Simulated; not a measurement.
# S2Au3Cs, PBE: a self-consistent calculation at fixed positions

Program: an electronic-structure code (development build), plane waves with its own PAW datasets. The cell is strained, with displaced atoms. It was generated, and needn't be a real material.

## Input

Lengths are in Å, energies in eV and positions fractional. Keys for the starting density, mixing and convergence are left out.

```yaml
crystal:
  lattice:
    - [6.273358, -0.093362, -0.008677]
    - [-3.217533, 5.405838, -0.024778]
    - [-0.007119, -0.027583, 5.148668]
  atoms:
    - { symbol: S, position: [0.677393, 0.328246, 0.284642] }
    - { symbol: S, position: [0.329414, 0.667543, 0.688765] }
    - { symbol: Au, position: [0.504052, 0.00533, 0.99514] }
    - { symbol: Au, position: [0.001051, 0.508703, 0.988186] }
    - { symbol: Au, position: [0.495171, 0.499706, 0.012191] }
    - { symbol: Cs, position: [0.993516, 0.003962, 0.507401] }
kpoints:
  mp_grid: { grid: [4, 4, 4], shift: [0.5, 0.5, 0.0] }
magnetization:
  spin_polarized: false
scf:
  occupations: { method: gaussian, width: 0.1767 }
  lower_state_search: "off"
hamiltonian:
  pseudopotentials: { kind: paw }
  xc: pbe
basis:
  ecutwfc: 420
```

## Result

- Free energy: -46925.7394 eV per cell, -7820.9566 eV per atom (its zero depends on the PAW datasets)
- Energy extrapolated to zero smearing: -46925.7394 eV per cell
- Valence electrons: 78
- k-points at the start of the run: 32
- Spin: not polarised

Electrons near each atom are the smooth valence density's integral over a sphere (radii in Å: S 1.32, Au 1.40, Cs 1.40). The spheres may overlap, only waves up to 11 Å⁻¹ are summed, and the values aren't ionic charges.

| Atom | Electrons |
|---|---|
| S 1 | 5.53 |
| S 2 | 5.41 |
| Au 3 | 17.94 |
| Au 4 | 17.93 |
| Au 5 | 17.81 |
| Cs 6 | 6.68 |

Long-wave Fourier components of the smooth valence density, as the integral over the cell of the density times exp(-iG·r), in electrons:

| h k l | d, Å | Re | Im |
|---|---|---|---|
| 1 -1 0 | 5.484 | -15.3 | 0.15 |
| 0 1 0 | 5.357 | -14.6 | 0.11 |
| 1 0 0 | 5.343 | -14.4 | 0.15 |
| 0 0 1 | 5.148 | 39.1 | 0.51 |
| 1 -1 1 | 3.759 | -22.4 | -3.19 |
| 1 -1 -1 | 3.748 | -11.4 | 0.83 |
| 0 1 -1 | 3.732 | -11.1 | -0.76 |
| 1 0 -1 | 3.722 | -22.7 | -1.65 |
| 1 0 1 | 3.693 | -11.1 | 1.94 |
| 0 1 1 | 3.692 | -22.5 | 0.54 |
| 1 -2 0 | 3.144 | -3.50 | 0.45 |
| 2 -1 0 | 3.136 | -3.46 | -1.40 |
| 1 1 0 | 3.064 | -3.49 | 1.83 |
| 2 -2 0 | 2.742 | 33.0 | 2.25 |

This state isn't known to be the ground state.
